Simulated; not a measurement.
# Cs2ScF6Na, HSE06: a self-consistent calculation at fixed positions

Program: an electronic-structure code (development build), plane waves with its own PAW datasets. The cell is a known structure type with other elements put in, at an estimated volume. It was generated, and needn't be a real material.

## Input

Lengths are in Å, energies in eV and positions fractional. Keys for the starting density, mixing and convergence are left out.

```yaml
crystal:
  lattice:
    - [0.0, 4.381397, 4.381397]
    - [4.381397, 0.0, 4.381397]
    - [4.381397, 4.381397, 0.0]
  atoms:
    - { symbol: Cs, position: [0.25, 0.25, 0.25] }
    - { symbol: Cs, position: [0.75, 0.75, 0.75] }
    - { symbol: Sc, position: [0.0, 0.0, 0.0] }
    - { symbol: F, position: [0.7658, 0.2342, 0.2342] }
    - { symbol: F, position: [0.2342, 0.7658, 0.2342] }
    - { symbol: F, position: [0.2342, 0.7658, 0.7658] }
    - { symbol: F, position: [0.7658, 0.2342, 0.7658] }
    - { symbol: F, position: [0.2342, 0.2342, 0.7658] }
    - { symbol: F, position: [0.7658, 0.7658, 0.2342] }
    - { symbol: Na, position: [0.5, 0.5, 0.5] }
kpoints:
  mp_grid: { grid: [2, 2, 2], shift: [0, 0, 0] }
magnetization:
  spin_polarized: false
scf:
  occupations: { method: gaussian, width: 0.1818 }
hamiltonian:
  pseudopotentials: { kind: paw }
  xc: hse06
basis:
  ecutwfc: 420
```

## Result

The hybrid ran on the mesh above. Its free energy and density were then corrected to a 4×4×4 mesh, by adding the change that a PBE run showed between the two meshes.

- Free energy: -19839.8158 eV per cell, -1983.9816 eV per atom (its zero depends on the PAW datasets)
- Valence electrons: 80
- k-points at the start of the run: 3
- Spin: not polarised

Electrons near each atom are the smooth valence density's integral over a sphere (radii in Å: Cs 1.40, Sc 1.40, F 0.96, Na 1.40). The spheres may overlap, only waves up to 11 Å⁻¹ are summed, and the values aren't ionic charges.

| Atom | Electrons |
|---|---|
| Cs 1 | 6.71 |
| Cs 2 | 6.71 |
| Sc 3 | 9.94 |
| F 4 | 6.76 |
| F 5 | 6.76 |
| F 6 | 6.76 |
| F 7 | 6.76 |
| F 8 | 6.76 |
| F 9 | 6.76 |
| Na 10 | 8.36 |

Long-wave Fourier components of the smooth valence density, as its integral over the cell times exp(-iG·r), in electrons:

| h k l | d, Å | Re | Im |
|---|---|---|---|
| 0 0 1 | 5.059 | 4.54 | 0.00 |
| 0 1 0 | 5.059 | 4.54 | 0.00 |
| 1 0 0 | 5.059 | 4.54 | 0.00 |
| 1 1 1 | 5.059 | 4.54 | 0.00 |
| 0 1 1 | 4.381 | 18.1 | 0.00 |
| 1 0 1 | 4.381 | 18.1 | 0.00 |
| 1 1 0 | 4.381 | 18.1 | 0.00 |
| 0 1 -1 | 3.098 | 8.63 | 0.00 |
| 1 0 -1 | 3.098 | 8.63 | 0.00 |
| 1 1 2 | 3.098 | 8.63 | 0.00 |
| 1 2 1 | 3.098 | 8.63 | 0.00 |
| 1 -1 0 | 3.098 | 8.63 | 0.00 |
| 2 1 1 | 3.098 | 8.63 | 0.00 |
| 0 1 2 | 2.642 | -1.74 | 0.00 |

This state isn't known to be the ground state.
